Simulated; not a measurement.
# PbS2Cl2, LC-ωPBE: a self-consistent calculation at fixed positions

Program: an electronic-structure code (development build), plane waves with its own PAW datasets. The system is an isolated atom, molecule or cluster in a periodic box.

## Input

Lengths are in Å, energies in eV and positions fractional. Keys for the starting density, mixing and convergence are left out.

```yaml
crystal:
  lattice:
    - [10.096756, 0.0, 0.0]
    - [0.0, 10.096756, 0.0]
    - [0.0, 0.0, 10.096756]
  atoms:
    - { symbol: Pb, position: [0.5, 0.5, 0.5] }
    - { symbol: S, position: [0.632416623, 0.632416623, 0.632416623] }
    - { symbol: S, position: [0.632416623, 0.367583377, 0.367583377] }
    - { symbol: Cl, position: [0.359746255, 0.640253745, 0.359746255] }
    - { symbol: Cl, position: [0.359746255, 0.359746255, 0.640253745] }
kpoints:
  mp_grid: { grid: [1, 1, 1], shift: [0, 0, 0] }
magnetization:
  spin_polarized: false
scf:
  occupations: { method: fermi_dirac, width: 0.0288 }
hamiltonian:
  pseudopotentials: { kind: paw }
  xc: lc_wpbe
basis:
  ecutwfc: 420
```

## Result

- Free energy: -15860.7313 eV per cell, -3172.1463 eV per atom (its zero depends on the PAW datasets)
- Valence electrons: 40
- k-points at the start of the run: 1
- Spin: not polarised

Electrons near each atom are the smooth valence density's integral over a sphere (radii in Å: Pb 1.40, S 1.32, Cl 1.28). The spheres may overlap, only waves up to 11 Å⁻¹ are summed, and the values aren't ionic charges.

| Atom | Electrons |
|---|---|
| Pb 1 | 12.16 |
| S 2 | 5.04 |
| S 3 | 5.04 |
| Cl 4 | 6.19 |
| Cl 5 | 6.19 |

Long-wave Fourier components of the smooth valence density, as its integral over the cell times exp(-iG·r), in electrons:

| h k l | d, Å | Re | Im |
|---|---|---|---|
| 0 0 1 | 10.097 | -28.8 | 0.00 |
| 0 1 0 | 10.097 | -28.8 | 0.00 |
| 1 0 0 | 10.097 | -28.8 | -2.16 |
| 0 1 1 | 7.139 | 23.7 | 0.00 |
| 0 1 -1 | 7.139 | 19.7 | 0.00 |
| 1 0 1 | 7.139 | 21.8 | 1.05 |
| 1 0 -1 | 7.139 | 21.8 | 1.05 |
| 1 1 0 | 7.139 | 21.8 | 1.05 |
| 1 -1 0 | 7.139 | 21.8 | 1.05 |
| 1 1 1 | 5.829 | -18.3 | -9.70 |
| 1 1 -1 | 5.829 | -16.1 | 8.67 |
| 1 -1 1 | 5.829 | -16.1 | 8.67 |
| 1 -1 -1 | 5.829 | -18.3 | -9.70 |
| 0 0 2 | 5.048 | 7.89 | 0.00 |

This state isn't known to be the ground state.
